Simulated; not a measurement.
# MgPbLi2, a composed functional: a self-consistent calculation at fixed positions

Program: an electronic-structure code (development build), plane waves with its own PAW datasets. The cell matches entry 1522014 of the Crystallography Open Database, at 0.981 times its volume per atom.

## Input

Lengths are in Å, energies in eV and positions fractional. Keys for the starting density, mixing and convergence are left out.

```yaml
crystal:
  lattice:
    - [0.0, 3.368308, 3.368308]
    - [3.368308, 0.0, 3.368308]
    - [3.368308, 3.368308, 0.0]
  atoms:
    - { symbol: Mg, position: [0.0, 0.0, 0.0] }
    - { symbol: Pb, position: [0.5, 0.5, 0.5] }
    - { symbol: Li, position: [0.25, 0.25, 0.25] }
    - { symbol: Li, position: [0.75, 0.75, 0.75] }
kpoints:
  mp_grid: { grid: [5, 5, 5], shift: [0.0, 0.0, 0.0] }
magnetization:
  spin_polarized: false
scf:
  occupations: { method: methfessel_paxton, width: 0.0341 }
  lower_state_search: "off"
hamiltonian:
  pseudopotentials: { kind: paw }
  xc: { exchange: { b88: 0.14, rpbe: 0.86 }, correlation: lyp }
basis:
  ecutwfc: 420
```

## Result

- Free energy: -14248.9909 eV per cell, -3562.2477 eV per atom (its zero depends on the PAW datasets)
- Energy extrapolated to zero smearing: -14248.9911 eV per cell
- Valence electrons: 30
- k-points at the start of the run: 10
- Spin: not polarised

Electrons near each atom are the smooth valence density's integral over a sphere (radii in Å: Mg 1.40, Pb 1.40, Li 1.40). The spheres may overlap, only waves up to 11 Å⁻¹ are summed, and the values aren't ionic charges.

| Atom | Electrons |
|---|---|
| Mg 1 | 8.86 |
| Pb 2 | 12.17 |
| Li 3 | 2.74 |
| Li 4 | 2.74 |

Long-wave Fourier components of the smooth valence density, as its integral over the cell times exp(-iG·r), in electrons:

| h k l | d, Å | Re | Im |
|---|---|---|---|
| 0 0 1 | 3.889 | -1.63 | 0.00 |
| 0 1 0 | 3.889 | -1.63 | 0.00 |
| 1 0 0 | 3.889 | -1.63 | 0.00 |
| 1 1 1 | 3.889 | -1.63 | 0.00 |
| 0 1 1 | 3.368 | 11.9 | 0.00 |
| 1 0 1 | 3.368 | 11.9 | 0.00 |
| 1 1 0 | 3.368 | 11.9 | 0.00 |
| 0 1 -1 | 2.382 | 15.1 | 0.00 |
| 1 0 -1 | 2.382 | 15.1 | 0.00 |
| 1 1 2 | 2.382 | 15.1 | 0.00 |
| 1 2 1 | 2.382 | 15.1 | 0.00 |
| 1 -1 0 | 2.382 | 15.1 | 0.00 |
| 2 1 1 | 2.382 | 15.1 | 0.00 |
| 0 1 2 | 2.031 | 1.52 | 0.00 |

This state isn't known to be the ground state.
